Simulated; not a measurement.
# CuN4, r2SCAN: a self-consistent calculation at fixed positions

Program: an electronic-structure code (development build), plane waves with its own PAW datasets. The system is an isolated atom, molecule or cluster in a periodic box.

## Input

Lengths are in Å, energies in eV and positions fractional. Keys for the starting density, mixing and convergence are left out.

```yaml
crystal:
  lattice:
    - [13.503732, 0.0, 0.0]
    - [0.0, 13.557092, 0.0]
    - [0.0, 0.0, 13.481442]
  atoms:
    - { symbol: Cu, position: [0.502870017, 0.478455932, 0.525460376], spin: 1 }
    - { symbol: "N", position: [0.604974054, 0.393471136, 0.578182053] }
    - { symbol: "N", position: [0.395025946, 0.467496193, 0.604320925] }
    - { symbol: "N", position: [0.475302649, 0.439582348, 0.395679075] }
    - { symbol: "N", position: [0.55004966, 0.606528864, 0.520768674] }
kpoints:
  mp_grid: { grid: [1, 1, 1], shift: [0.0, 0.0, 0.0] }
magnetization:
  spin_polarized: true
scf:
  occupations: { method: fermi_dirac }
hamiltonian:
  pseudopotentials: { kind: paw }
  xc: r2scan
total_charge: 1
basis:
  ecutwfc: 500
```

## Result

- Free energy: -8145.3548 eV per cell, -1629.0710 eV per atom (its zero depends on the PAW datasets)
- Energy extrapolated to zero smearing: -8145.3548 eV per cell
- Valence electrons: 38
- k-points at the start of the run: 1
- Spin: collinear
- Total spin moment of the cell: about 0.0 μB

Electrons near each atom are the smooth valence density's integral over a sphere (radii in Å: Cu 1.40, N 1.02). The spheres may overlap, only waves up to 11 Å⁻¹ are summed, and the values aren't ionic charges. The spin moments are the program's own, from other spheres that don't overlap.

| Atom | Electrons | Spin moment, μB |
|---|---|---|
| Cu 1 | 19.47 | 0.05 |
| N 2 | 4.13 | -1.92 |
| N 3 | 4.22 | 1.74 |
| N 4 | 4.18 | 1.83 |
| N 5 | 4.19 | -1.79 |

Long-wave Fourier components of the smooth valence density, as its integral over the cell times exp(-iG·r), in electrons:

| h k l | d, Å | Re | Im |
|---|---|---|---|
| 0 1 0 | 13.557 | -34.7 | -5.19 |
| 1 0 0 | 13.504 | -35.0 | 1.06 |
| 0 0 1 | 13.481 | -34.5 | 5.78 |
| 1 1 0 | 9.567 | 32.2 | 4.19 |
| 1 -1 0 | 9.567 | 32.0 | -4.64 |
| 0 1 1 | 9.559 | 32.4 | -0.99 |
| 0 1 -1 | 9.559 | 30.6 | 9.39 |
| 1 0 1 | 9.541 | 31.7 | -6.05 |
| 1 0 -1 | 9.541 | 32.3 | 3.21 |
| 1 1 1 | 7.802 | -30.0 | 1.78 |
| 1 1 -1 | 7.802 | -28.9 | -7.63 |
| 1 -1 1 | 7.802 | -28.9 | 7.91 |
| 1 -1 -1 | 7.802 | -29.8 | 0.55 |
| 0 2 0 | 6.779 | 26.3 | 9.51 |

This state isn't known to be the ground state.
